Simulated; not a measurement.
# Mn2K2S4, r2SCAN +U: a self-consistent calculation at fixed positions

Program: an electronic-structure code (development build), plane waves with its own PAW datasets. The cell is a known structure type with other elements put in, at an estimated volume. It was generated, and needn't be a real material.

## Input

Lengths are in Å, energies in eV and positions fractional. Keys for the starting density, mixing and convergence are left out.

```yaml
crystal:
  lattice:
    - [3.60352299, 5.74966355, 0.0]
    - [3.60352299, -5.74966355, 0.0]
    - [2.16182838, 0.0, -5.04393505]
  atoms:
    - { symbol: Mn, position: [0.99668, 0.00332, 0.75] }
    - { symbol: Mn, position: [0.00332, 0.99668, 0.25] }
    - { symbol: K, position: [0.3572, 0.6428, 0.75] }
    - { symbol: K, position: [0.6428, 0.3572, 0.25] }
    - { symbol: S, position: [0.3058, 0.0862, 0.8932] }
    - { symbol: S, position: [0.9138, 0.6942, 0.6068] }
    - { symbol: S, position: [0.6942, 0.9138, 0.1068] }
    - { symbol: S, position: [0.0862, 0.3058, 0.3932] }
kpoints:
  mp_grid: { grid: [3, 3, 4], shift: [0.0, 0.0, 0.0] }
magnetization:
  spin_polarized: true
scf:
  occupations: { method: fermi_dirac, width: 0.0189 }
hamiltonian:
  pseudopotentials: { kind: paw }
  xc: r2scan
  hubbard:
    projectors: all-electron-ortho-atomic
    sites: [{ species: Mn, l: d, u_eff: 5.51 }]
basis:
  ecutwfc: 500
```

## Result

- Free energy: -14520.6733 eV per cell, -1815.0842 eV per atom (its zero depends on the PAW datasets)
- Energy extrapolated to zero smearing: -14520.6707 eV per cell
- Valence electrons: 72
- k-points at the start of the run: 14
- Spin: collinear
- Total spin moment of the cell: about 8.0 μB

Electrons near each atom are the smooth valence density's integral over a sphere (radii in Å: Mn 1.40, K 1.40, S 1.32). The spheres may overlap, only waves up to 11 Å⁻¹ are summed, and the values aren't ionic charges. The spin moments are the program's own, from other spheres that don't overlap.

| Atom | Electrons | Spin moment, μB |
|---|---|---|
| Mn 1 | 14.57 | 4.03 |
| Mn 2 | 14.57 | 4.03 |
| K 3 | 7.80 | 0.01 |
| K 4 | 7.80 | 0.01 |
| S 5 | 5.41 | -0.19 |
| S 6 | 5.41 | -0.19 |
| S 7 | 5.41 | -0.19 |
| S 8 | 5.41 | -0.19 |

Long-wave Fourier components of the smooth valence density, as its integral over the cell times exp(-iG·r), in electrons:

| h k l | d, Å | Re | Im |
|---|---|---|---|
| 1 -1 0 | 5.750 | 26.9 | 0.00 |
| 0 1 0 | 5.740 | 22.3 | 0.00 |
| 1 0 0 | 5.740 | 22.3 | 0.00 |
| 0 1 1 | 4.659 | -3.99 | 0.00 |
| 1 0 1 | 4.659 | 3.99 | 0.00 |
| 1 -1 1 | 3.792 | -3.65 | 0.00 |
| 1 -1 -1 | 3.792 | 3.65 | 0.00 |
| 1 -2 0 | 3.318 | 29.4 | 0.00 |
| 2 -1 0 | 3.318 | 29.4 | 0.00 |
| 1 1 0 | 3.312 | 23.2 | 0.00 |
| 0 1 -1 | 3.275 | 15.4 | 0.00 |
| 1 0 -1 | 3.275 | -15.4 | 0.00 |
| 1 -2 -1 | 3.063 | 1.97 | 0.00 |
| 2 -1 1 | 3.063 | -1.97 | 0.00 |

This state isn't known to be the ground state.
